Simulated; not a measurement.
# AgYb, a composed functional: a self-consistent calculation at fixed positions

Program: an electronic-structure code (development build), plane waves with its own PAW datasets. The cell is a known structure type with other elements put in, then strained and with its atoms displaced. It was generated, and needn't be a real material.

## Input

Lengths are in Å, energies in eV and positions fractional. Keys for the starting density, mixing and convergence are left out.

```yaml
crystal:
  lattice:
    - [3.463623, 0.007254, -0.079926]
    - [0.007254, 3.486317, -0.002732]
    - [-0.079926, -0.002732, 3.57322]
  atoms:
    - { symbol: Ag, position: [0.460147, 0.480415, 0.505293] }
    - { symbol: Yb, position: [0.991685, 0.008284, 0.051032] }
kpoints:
  mp_grid: { grid: [3, 3, 3], shift: [0, 0, 0] }
magnetization:
  spin_polarized: false
scf:
  occupations: { method: fermi_dirac }
hamiltonian:
  pseudopotentials: { kind: paw }
  xc:
    exchange: pbe
    correlation: pbe
    exx: { coeff: 0.382, omega: 0.101 }
basis:
  ecutwfc: 420
```

## Result

The hybrid ran on the mesh above. Its free energy and density were then corrected to a 5×5×5 mesh, by adding the change that a PBE run showed between the two meshes.

- Free energy: -21388.8981 eV per cell, -10694.4490 eV per atom (its zero depends on the PAW datasets)
- Valence electrons: 43
- k-points at the start of the run: 14
- Spin: not polarised

Electrons near each atom are the smooth valence density's integral over a sphere (radii in Å: Ag 1.40, Yb 1.40). The spheres may overlap, only waves up to 11 Å⁻¹ are summed, and the values aren't ionic charges.

| Atom | Electrons |
|---|---|
| Ag 1 | 18.24 |
| Yb 2 | 22.22 |

Long-wave Fourier components of the smooth valence density, as its integral over the cell times exp(-iG·r), in electrons:

| h k l | d, Å | Re | Im |
|---|---|---|---|
| 0 0 1 | 3.570 | 3.05 | -5.25 |
| 0 1 0 | 3.486 | 4.01 | -2.65 |
| 1 0 0 | 3.461 | 4.34 | -2.52 |
| 1 0 -1 | 2.543 | 24.4 | 8.50 |
| 0 1 -1 | 2.496 | 24.8 | 5.58 |
| 0 1 1 | 2.493 | 24.4 | -4.38 |
| 1 1 0 | 2.461 | 24.4 | 3.90 |
| 1 -1 0 | 2.451 | 24.9 | 2.86 |
| 1 0 1 | 2.430 | 24.1 | -1.55 |
| 1 1 -1 | 2.059 | 3.88 | 0.51 |
| 1 -1 -1 | 2.051 | 2.81 | 3.74 |
| 1 1 1 | 1.996 | 3.64 | -6.57 |
| 1 -1 1 | 1.992 | 3.52 | -3.37 |
| 0 0 2 | 1.785 | 15.4 | -6.72 |

This state isn't known to be the ground state.
